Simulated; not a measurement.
# Pt4PrTm, a composed functional: a self-consistent calculation at fixed positions

Program: an electronic-structure code (development build), plane waves with its own PAW datasets. The cell is a crystal's, with a point defect. It was generated, and needn't be a real material.

## Input

Lengths are in Å, energies in eV and positions fractional. Keys for the starting density, mixing and convergence are left out.

```yaml
crystal:
  lattice:
    - [0.002052, 3.801902, 3.805398]
    - [3.808107, 0.000563, 3.806887]
    - [3.809221, 3.804505, -0.000552]
  atoms:
    - { symbol: Pt, position: [0.651727, 0.631884, 0.623267] }
    - { symbol: Pt, position: [0.13907, 0.573754, 0.643045] }
    - { symbol: Pt, position: [0.631241, 0.635411, 0.121284] }
    - { symbol: Pt, position: [0.630798, 0.102407, 0.669621] }
    - { symbol: Pr, position: [0.963633, 0.041022, 0.970492] }
    - { symbol: Tm, position: [0.243662, 0.252579, 0.268448] }
kpoints:
  mp_grid: { grid: [4, 4, 4], shift: [0.0, 0.0, 0.0] }
magnetization:
  spin_polarized: false
scf:
  occupations: { method: fermi_dirac, width: 0.0132 }
  lower_state_search: "off"
hamiltonian:
  pseudopotentials: { kind: paw }
  xc: { exchange: { slater: 0.75, b88: 0.25 }, correlation: pbe }
basis:
  ecutwfc: 420
```

## Result

- Free energy: -68471.2097 eV per cell, -11411.8683 eV per atom (its zero depends on the PAW datasets)
- Energy extrapolated to zero smearing: -68471.2051 eV per cell
- Valence electrons: 108
- k-points at the start of the run: 36
- Spin: not polarised

Electrons near each atom are the smooth valence density's integral over a sphere (radii in Å: Pt 1.40, Pr 1.40, Tm 1.40). The spheres may overlap, only waves up to 11 Å⁻¹ are summed, and the values aren't ionic charges.

| Atom | Electrons |
|---|---|
| Pt 1 | 17.20 |
| Pt 2 | 17.18 |
| Pt 3 | 17.20 |
| Pt 4 | 17.25 |
| Pr 5 | 10.58 |
| Tm 6 | 20.95 |

Long-wave Fourier components of the smooth valence density, as its integral over the cell times exp(-iG·r), in electrons:

| h k l | d, Å | Re | Im |
|---|---|---|---|
| 0 0 1 | 4.396 | -9.28 | 6.34 |
| 1 1 1 | 4.395 | -9.09 | -0.41 |
| 0 1 0 | 4.394 | -12.2 | -2.20 |
| 1 0 0 | 4.392 | -9.22 | 4.46 |
| 0 1 1 | 3.808 | -5.53 | 1.95 |
| 1 1 0 | 3.806 | -18.8 | -0.72 |
| 1 0 1 | 3.803 | -14.2 | 4.93 |
| 1 2 1 | 2.692 | 18.4 | 3.33 |
| 1 1 2 | 2.692 | 17.9 | -3.26 |
| 1 0 -1 | 2.692 | 18.7 | 3.46 |
| 0 1 -1 | 2.691 | 18.7 | -0.11 |
| 1 -1 0 | 2.690 | 19.6 | 7.69 |
| 2 1 1 | 2.690 | 19.3 | 0.95 |
| 1 2 2 | 2.296 | 5.99 | -29.0 |

This state isn't known to be the ground state.
